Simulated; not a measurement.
# F20As4, PBE: a self-consistent calculation at fixed positions

Program: an electronic-structure code (development build), plane waves with its own PAW datasets. The cell is disordered. It was generated, and needn't be a real material.

## Input

Lengths are in Å, energies in eV and positions fractional. Keys for the starting density, mixing and convergence are left out.

```yaml
crystal:
  lattice:
    - [7.482994, 0.367531, -0.730727]
    - [0.235623, 7.199127, -0.529631]
    - [0.645459, 0.054851, 7.266085]
  atoms:
    - { symbol: F, position: [0.210068, 0.324762, 0.133874] }
    - { symbol: F, position: [0.126527, 0.962994, 0.66797] }
    - { symbol: F, position: [0.300736, 0.969996, 0.036068] }
    - { symbol: F, position: [0.003721, 0.072883, 0.990638] }
    - { symbol: F, position: [0.144254, 0.646739, 0.758541] }
    - { symbol: F, position: [0.095665, 0.754866, 0.062166] }
    - { symbol: F, position: [0.497711, 0.19295, 0.09312] }
    - { symbol: F, position: [0.760479, 0.025494, 0.168906] }
    - { symbol: F, position: [0.187715, 0.906262, 0.332314] }
    - { symbol: F, position: [0.765829, 0.305523, 0.029224] }
    - { symbol: F, position: [0.428597, 0.388986, 0.352828] }
    - { symbol: F, position: [0.905878, 0.00892, 0.449383] }
    - { symbol: F, position: [0.894853, 0.46624, 0.611357] }
    - { symbol: F, position: [0.334509, 0.666593, 0.516382] }
    - { symbol: F, position: [0.417898, 0.875567, 0.748749] }
    - { symbol: F, position: [0.946895, 0.51551, 0.163641] }
    - { symbol: F, position: [0.26992, 0.366478, 0.622988] }
    - { symbol: F, position: [0.039549, 0.356987, 0.869933] }
    - { symbol: F, position: [0.042654, 0.660107, 0.434325] }
    - { symbol: F, position: [0.023055, 0.278604, 0.37175] }
    - { symbol: As, position: [0.63065, 0.213377, 0.669198] }
    - { symbol: As, position: [0.445825, 0.572306, 0.993758] }
    - { symbol: As, position: [0.786516, 0.796977, 0.832295] }
    - { symbol: As, position: [0.670118, 0.723649, 0.375238] }
kpoints:
  mp_grid: { grid: [3, 3, 3], shift: [0.0, 0.0, 0.0] }
magnetization:
  spin_polarized: false
scf:
  occupations: { method: fermi_dirac, width: 0.0868 }
  lower_state_search: "off"
hamiltonian:
  pseudopotentials: { kind: paw }
  xc: pbe
basis:
  ecutwfc: 420
```

## Result

- Free energy: -35525.0527 eV per cell, -1480.2105 eV per atom (its zero depends on the PAW datasets)
- Energy extrapolated to zero smearing: -35524.4456 eV per cell
- Valence electrons: 200
- k-points at the start of the run: 14
- Spin: not polarised

Electrons near each atom are the smooth valence density's integral over a sphere (radii in Å: F 0.96, As 1.40). The spheres may overlap, only waves up to 11 Å⁻¹ are summed, and the values aren't ionic charges.

| Atom | Electrons |
|---|---|
| F 1 | 6.32 |
| F 2 | 6.32 |
| F 3 | 6.33 |
| F 4 | 6.33 |
| F 5 | 6.36 |
| F 6 | 6.36 |
| F 7 | 6.36 |
| F 8 | 6.39 |
| F 9 | 6.30 |
| F 10 | 6.39 |
| F 11 | 6.39 |
| F 12 | 6.37 |
| F 13 | 6.40 |
| F 14 | 6.36 |
| F 15 | 6.42 |
| F 16 | 6.34 |
| F 17 | 6.35 |
| F 18 | 6.31 |
| F 19 | 6.34 |
| F 20 | 6.30 |
| As 21 | 12.96 |
| As 22 | 12.97 |
| As 23 | 13.01 |
| As 24 | 13.00 |

Long-wave Fourier components of the smooth valence density, as the integral over the cell of the density times exp(-iG·r), in electrons:

| h k l | d, Å | Re | Im |
|---|---|---|---|
| 1 0 0 | 7.498 | 13.2 | -2.68 |
| 0 0 1 | 7.280 | 7.30 | 2.24 |
| 0 1 0 | 7.180 | -6.46 | 8.72 |
| 1 1 0 | 5.430 | 7.69 | 10.9 |
| 0 1 -1 | 5.279 | 7.51 | -8.79 |
| 1 0 -1 | 5.231 | -2.48 | 0.81 |
| 1 0 1 | 5.216 | -4.82 | -4.64 |
| 1 -1 0 | 4.972 | 0.72 | 6.06 |
| 0 1 1 | 4.960 | -0.26 | -4.67 |
| 1 1 -1 | 4.459 | 7.19 | -4.93 |
| 1 1 1 | 4.254 | -1.04 | -1.75 |
| 1 -1 1 | 4.187 | 0.67 | -14.7 |
| 1 -1 -1 | 4.030 | -1.76 | 14.0 |
| 2 0 0 | 3.749 | 0.88 | -3.49 |

This state isn't known to be the ground state.
